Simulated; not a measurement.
# CeAgK2Se4, PBE +U: a self-consistent calculation at fixed positions

Program: an electronic-structure code (development build), plane waves with its own PAW datasets. The cell is a known structure type with other elements put in, at an estimated volume. It was generated, and needn't be a real material.

## Input

Lengths are in Å, energies in eV and positions fractional. Keys for the starting density, mixing and convergence are left out.

```yaml
crystal:
  lattice:
    - [-4.03847199, 4.03847199, 3.47865923]
    - [4.03847199, -4.03847199, 3.47865923]
    - [4.03847199, 4.03847199, -3.47865923]
  atoms:
    - { symbol: Ce, position: [0.5, 0.5, 0.0] }
    - { symbol: Ag, position: [0.0, 0.0, 0.0] }
    - { symbol: K, position: [0.5, 0.0, 0.5] }
    - { symbol: K, position: [0.0, 0.5, 0.5] }
    - { symbol: Se, position: [0.5641, 0.5641, 0.6556] }
    - { symbol: Se, position: [0.4359, 0.0915, 0.0] }
    - { symbol: Se, position: [0.9085, 0.9085, 0.3444] }
    - { symbol: Se, position: [0.0915, 0.4359, 0.0] }
kpoints:
  mp_grid: { grid: [4, 4, 3], shift: [0.0, 0.0, 0.5] }
magnetization:
  spin_polarized: true
scf:
  occupations: { method: fermi_dirac }
hamiltonian:
  pseudopotentials: { kind: paw }
  xc: pbe
  hubbard:
    projectors: all-electron-ortho-atomic
    sites: [{ species: Ce, l: f, u_eff: 5.36 }]
total_charge: 2
basis:
  ecutwfc: 420
```

## Result

- Free energy: -39136.0654 eV per cell, -4892.0082 eV per atom (its zero depends on the PAW datasets)
- Energy extrapolated to zero smearing: -39135.9131 eV per cell
- Valence electrons: 111
- k-points at the start of the run: 26 (the crystal's symmetry wasn't imposed)
- Spin: collinear, with every site's spin moment under 0.01 μB

Electrons near each atom are the smooth valence density's integral over a sphere (radii in Å: Ce 1.40, Ag 1.40, K 1.40, Se 1.40). The spheres may overlap, only waves up to 11 Å⁻¹ are summed, and the values aren't ionic charges.

| Atom | Electrons |
|---|---|
| Ce 1 | 9.47 |
| Ag 2 | 17.84 |
| K 3 | 7.79 |
| K 4 | 7.79 |
| Se 5 | 14.88 |
| Se 6 | 14.88 |
| Se 7 | 14.88 |
| Se 8 | 14.88 |

Eigenvalues of the Hubbard occupation matrices (spin up; spin down):

- Ce 1 4f: 0.02 0.02 0.03 0.04 0.04 0.07 0.09; 0.02 0.02 0.03 0.04 0.04 0.07 0.09

Long-wave Fourier components of the smooth valence density, as its integral over the cell times exp(-iG·r), in electrons:

| h k l | d, Å | Re | Im |
|---|---|---|---|
| 1 -1 0 | 5.711 | 23.3 | 0.00 |
| 0 0 1 | 5.711 | 23.3 | 0.00 |
| 1 0 -1 | 5.271 | 5.74 | 0.00 |
| 0 1 0 | 5.271 | 5.74 | 0.00 |
| 0 1 -1 | 5.271 | 5.74 | 0.00 |
| 1 0 0 | 5.271 | 5.74 | 0.00 |
| 1 -1 1 | 4.038 | 5.70 | 0.00 |
| 1 -1 -1 | 4.038 | 5.70 | 0.00 |
| 1 1 -1 | 3.479 | -16.1 | 0.00 |
| 0 1 1 | 3.206 | 9.18 | -33.1 |
| 0 1 -2 | 3.206 | 9.18 | -33.1 |
| 1 0 1 | 3.206 | 9.18 | -33.1 |
| 1 0 -2 | 3.206 | 9.18 | -33.1 |
| 1 -2 0 | 3.206 | 9.18 | -33.1 |

This state isn't known to be the ground state. An open f shell has many self-consistent states, and a run often ends in a higher one.
